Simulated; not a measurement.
# Ge2Cl6, Hartree-Fock: a self-consistent calculation at fixed positions

Program: an electronic-structure code (development build), plane waves with its own PAW datasets. The cell is a known structure type with other elements put in, then strained and with its atoms displaced. It was generated, and needn't be a real material.

## Input

Lengths are in Å, energies in eV and positions fractional. Keys for the starting density, mixing and convergence are left out.

```yaml
crystal:
  lattice:
    - [6.269534, -0.00203, 0.094288]
    - [3.136545, -5.520202, 0.01911]
    - [1.947155, -0.030868, -5.934615]
  atoms:
    - { symbol: Ge, position: [0.175099, 0.662372, 0.993059] }
    - { symbol: Ge, position: [0.831735, 0.336768, 0.995552] }
    - { symbol: Cl, position: [0.235631, 0.002246, 0.755] }
    - { symbol: Cl, position: [0.769792, 0.009592, 0.243883] }
    - { symbol: Cl, position: [0.93325, 0.64672, 0.745218] }
    - { symbol: Cl, position: [0.421229, 0.644349, 0.249852] }
    - { symbol: Cl, position: [0.073879, 0.340993, 0.236669] }
    - { symbol: Cl, position: [0.575311, 0.348925, 0.751731] }
kpoints:
  mp_grid: { grid: [2, 2, 2], shift: [0, 0, 0] }
magnetization:
  spin_polarized: false
scf:
  occupations: { method: methfessel_paxton, width: 0.0777 }
hamiltonian:
  pseudopotentials: { kind: paw }
  xc: hf
basis:
  ecutwfc: 420
```

## Result

The hybrid ran on the mesh above. Its free energy and density were then corrected to a 4×3×3 mesh, by adding the change that a PBE run showed between the two meshes.

- Free energy: -14904.9330 eV per cell, -1863.1166 eV per atom (its zero depends on the PAW datasets)
- Valence electrons: 70
- k-points at the start of the run: 8
- Spin: not polarised

Electrons near each atom are the smooth valence density's integral over a sphere (radii in Å: Ge 1.40, Cl 1.28). The spheres may overlap, only waves up to 11 Å⁻¹ are summed, and the values aren't ionic charges.

| Atom | Electrons |
|---|---|
| Ge 1 | 12.48 |
| Ge 2 | 12.22 |
| Cl 3 | 6.21 |
| Cl 4 | 6.20 |
| Cl 5 | 6.22 |
| Cl 6 | 6.23 |
| Cl 7 | 6.22 |
| Cl 8 | 6.21 |

Long-wave Fourier components of the smooth valence density, as its integral over the cell times exp(-iG·r), in electrons:

| h k l | d, Å | Re | Im |
|---|---|---|---|
| 0 0 1 | 5.963 | 25.1 | 0.85 |
| 0 1 0 | 5.519 | -14.3 | -0.74 |
| 1 0 0 | 5.268 | 12.5 | -0.71 |
| 1 1 0 | 5.257 | 13.7 | -0.04 |
| 1 1 1 | 4.596 | 11.8 | -0.70 |
| 1 0 1 | 4.574 | 12.1 | -0.32 |
| 0 1 1 | 4.071 | -11.6 | -0.84 |
| 0 1 -1 | 4.030 | -10.4 | 0.22 |
| 1 0 -1 | 3.524 | 8.74 | -0.91 |
| 1 1 -1 | 3.507 | 9.69 | 0.22 |
| 1 -1 0 | 3.138 | -18.7 | 0.53 |
| 1 2 0 | 3.131 | -18.9 | 0.14 |
| 2 1 1 | 3.066 | 19.4 | -0.24 |
| 2 1 0 | 2.993 | -1.77 | -0.54 |

This state isn't known to be the ground state.
